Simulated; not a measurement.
# Be9O8P, PBE: a self-consistent calculation at fixed positions

Program: an electronic-structure code (development build), plane waves with its own PAW datasets. The cell is a slab in vacuum. It was generated, and needn't be a real material.

## Input

Lengths are in Å, energies in eV and positions fractional. Keys for the starting density, mixing and convergence are left out.

```yaml
crystal:
  lattice:
    - [8.10953002, 0.0, 0.0]
    - [-4.05476501, 7.02305901, 0.0]
    - [0.0, 0.0, 12.0]
  atoms:
    - { symbol: Be, position: [0.001876672, 0.000938336, 0.5] }
    - { symbol: Be, position: [0.0, 0.333333333, 0.5] }
    - { symbol: Be, position: [0.0, 0.666666667, 0.5] }
    - { symbol: Be, position: [0.333333333, 0.0, 0.5] }
    - { symbol: Be, position: [0.333333333, 0.333333333, 0.5] }
    - { symbol: Be, position: [0.333333333, 0.666666667, 0.5] }
    - { symbol: Be, position: [0.665728331, 0.000938336, 0.5] }
    - { symbol: Be, position: [0.666666667, 0.333333333, 0.5] }
    - { symbol: Be, position: [0.665728331, 0.664789995, 0.5] }
    - { symbol: O, position: [0.111111111, 0.222222222, 0.5] }
    - { symbol: O, position: [0.111111111, 0.555555556, 0.5] }
    - { symbol: O, position: [0.111111111, 0.888888889, 0.5] }
    - { symbol: O, position: [0.444444444, 0.222222222, 0.5] }
    - { symbol: O, position: [0.444444444, 0.555555556, 0.5] }
    - { symbol: O, position: [0.444444444, 0.888888889, 0.5] }
    - { symbol: O, position: [0.777777778, 0.222222222, 0.5] }
    - { symbol: O, position: [0.777777778, 0.555555556, 0.5] }
    - { symbol: P, position: [0.777777778, 0.888888889, 0.5], spin: 0.21 }
kpoints:
  mp_grid: { grid: [3, 3, 1], shift: [0.0, 0.0, 0.0] }
magnetization:
  spin_polarized: true
scf:
  occupations: { method: fermi_dirac, width: 0.0525 }
  lower_state_search: "off"
hamiltonian:
  pseudopotentials: { kind: paw }
  xc: pbe
basis:
  ecutwfc: 420
```

## Result

- Free energy: -6142.0017 eV per cell, -341.2223 eV per atom (its zero depends on the PAW datasets)
- Valence electrons: 71
- Spin: collinear
- Total spin moment of the cell: about 1.0 μB

Electrons near each atom are the smooth valence density's integral over a sphere (radii in Å: Be 1.31, O 0.95, P 1.39). The spheres may overlap, only waves up to 11 Å⁻¹ are summed, and the values aren't ionic charges. The spin moments are the program's own, from other spheres that don't overlap.

| Atom | Electrons | Spin moment, μB |
|---|---|---|
| Be 1 | 4.64 | 0.00 |
| Be 2 | 4.47 | 0.00 |
| Be 3 | 4.47 | 0.00 |
| Be 4 | 4.48 | 0.00 |
| Be 5 | 4.48 | 0.00 |
| Be 6 | 4.47 | 0.00 |
| Be 7 | 4.64 | 0.00 |
| Be 8 | 4.48 | 0.00 |
| Be 9 | 4.64 | 0.00 |
| O 10 | 5.90 | 0.02 |
| O 11 | 5.90 | 0.01 |
| O 12 | 5.90 | 0.02 |
| O 13 | 5.90 | 0.01 |
| O 14 | 5.89 | 0.02 |
| O 15 | 5.89 | 0.02 |
| O 16 | 5.89 | 0.02 |
| O 17 | 5.89 | 0.02 |
| P 18 | 5.66 | 0.10 |

Long-wave Fourier components of the smooth valence density, as its integral over the cell times exp(-iG·r), in electrons:

| h k l | d, Å | Re | Im |
|---|---|---|---|
| 0 0 1 | 12.000 | -68.6 | 0.00 |
| 0 1 0 | 7.023 | -1.10 | -0.95 |
| 1 0 0 | 7.023 | -0.27 | -1.43 |
| 1 -1 0 | 7.023 | -1.10 | -0.95 |
| 0 1 1 | 6.061 | 1.19 | 1.02 |
| 0 1 -1 | 6.061 | 1.19 | 1.02 |
| 1 0 1 | 6.061 | 0.29 | 1.54 |
| 1 0 -1 | 6.061 | 0.29 | 1.54 |
| 1 -1 1 | 6.061 | 1.19 | 1.02 |
| 1 -1 -1 | 6.061 | 1.19 | 1.02 |
| 0 0 2 | 6.000 | 62.2 | 0.00 |
| 0 1 2 | 4.562 | -1.41 | -1.20 |
| 0 1 -2 | 4.562 | -1.41 | -1.20 |
| 1 0 2 | 4.562 | -0.34 | -1.82 |

This state isn't known to be the ground state.
